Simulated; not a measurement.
# N2Ti2I2, PBEsol +U with spin-orbit coupling: a self-consistent calculation at fixed positions

Program: an electronic-structure code (development build), plane waves with its own PAW datasets. The cell is strained, with displaced atoms. It was generated, and needn't be a real material.

## Input

Lengths are in Å, energies in eV and positions fractional. Keys for the starting density, mixing and convergence are left out.

```yaml
crystal:
  lattice:
    - [3.808459, 0.009753, -0.003174]
    - [0.008699, 3.383229, -0.002177]
    - [-0.007212, -0.005545, 8.662261]
  atoms:
    - { symbol: "N", position: [0.00354, 0.028211, 0.965039] }
    - { symbol: "N", position: [0.499596, 0.499643, 0.025077] }
    - { symbol: Ti, position: [0.994558, 0.508063, 0.082883], spin: 1, spin_axis: [-0.00083, -0.00064, 1.0] }
    - { symbol: Ti, position: [0.495591, 0.020733, 0.920643], spin: 1, spin_axis: [-0.00083, -0.00064, 1.0] }
    - { symbol: I, position: [0.010548, 0.008042, 0.323788] }
    - { symbol: I, position: [0.503642, 0.486963, 0.678275] }
kpoints:
  mp_grid: { grid: [5, 5, 2], shift: [0.0, 0.0, 0.5] }
magnetization:
  noncollinear: true
  spin_orbit: true
scf:
  occupations: { method: fermi_dirac, width: 0.1486 }
hamiltonian:
  pseudopotentials: { kind: paw_fr }
  xc: pbesol
  hubbard:
    projectors: all-electron-ortho-atomic
    sites: [{ species: Ti, l: d, u_eff: 3.7 }]
basis:
  ecutwfc: 420
```

## Result

- Free energy: -20575.3391 eV per cell, -3429.2232 eV per atom (its zero depends on the PAW datasets)
- Energy extrapolated to zero smearing: -20575.3256 eV per cell
- Valence electrons: 68
- k-points at the start of the run: 50
- Spin: spinor wavefunctions, with every site's spin moment under 0.01 μB

Electrons near each atom are the smooth valence density's integral over a sphere (radii in Å: N 1.02, Ti 1.40, I 1.40). The spheres may overlap, only waves up to 11 Å⁻¹ are summed, and the values aren't ionic charges.

| Atom | Electrons |
|---|---|
| N 1 | 5.14 |
| N 2 | 5.18 |
| Ti 3 | 11.82 |
| Ti 4 | 12.07 |
| I 5 | 15.22 |
| I 6 | 15.22 |

Eigenvalues of the Hubbard occupation matrices (spin and orbital together):

- Ti 3 3d: 0.17 0.17 0.19 0.19 0.20 0.20 0.34 0.34 0.37 0.37
- Ti 4 3d: 0.17 0.18 0.19 0.19 0.21 0.21 0.34 0.34 0.37 0.37

Long-wave Fourier components of the smooth valence density, as its integral over the cell times exp(-iG·r), in electrons:

| h k l | d, Å | Re | Im |
|---|---|---|---|
| 0 0 1 | 8.662 | 14.8 | 0.19 |
| 0 0 2 | 4.331 | 1.48 | 0.48 |
| 1 0 0 | 3.808 | -0.03 | -0.57 |
| 1 0 -1 | 3.489 | 0.39 | 26.9 |
| 1 0 1 | 3.484 | -0.91 | -26.5 |
| 0 1 0 | 3.383 | -0.09 | -2.81 |
| 0 1 -1 | 3.153 | -1.29 | 9.82 |
| 0 1 1 | 3.150 | 0.91 | -10.9 |
| 0 0 3 | 2.887 | 25.5 | 0.15 |
| 1 0 -2 | 2.862 | -1.30 | -5.73 |
| 1 0 2 | 2.858 | 0.85 | 6.10 |
| 0 1 -2 | 2.668 | -0.82 | -27.8 |
| 0 1 2 | 2.664 | 1.22 | 27.6 |
| 1 1 0 | 2.536 | 10.7 | -0.33 |

This state isn't known to be the ground state.
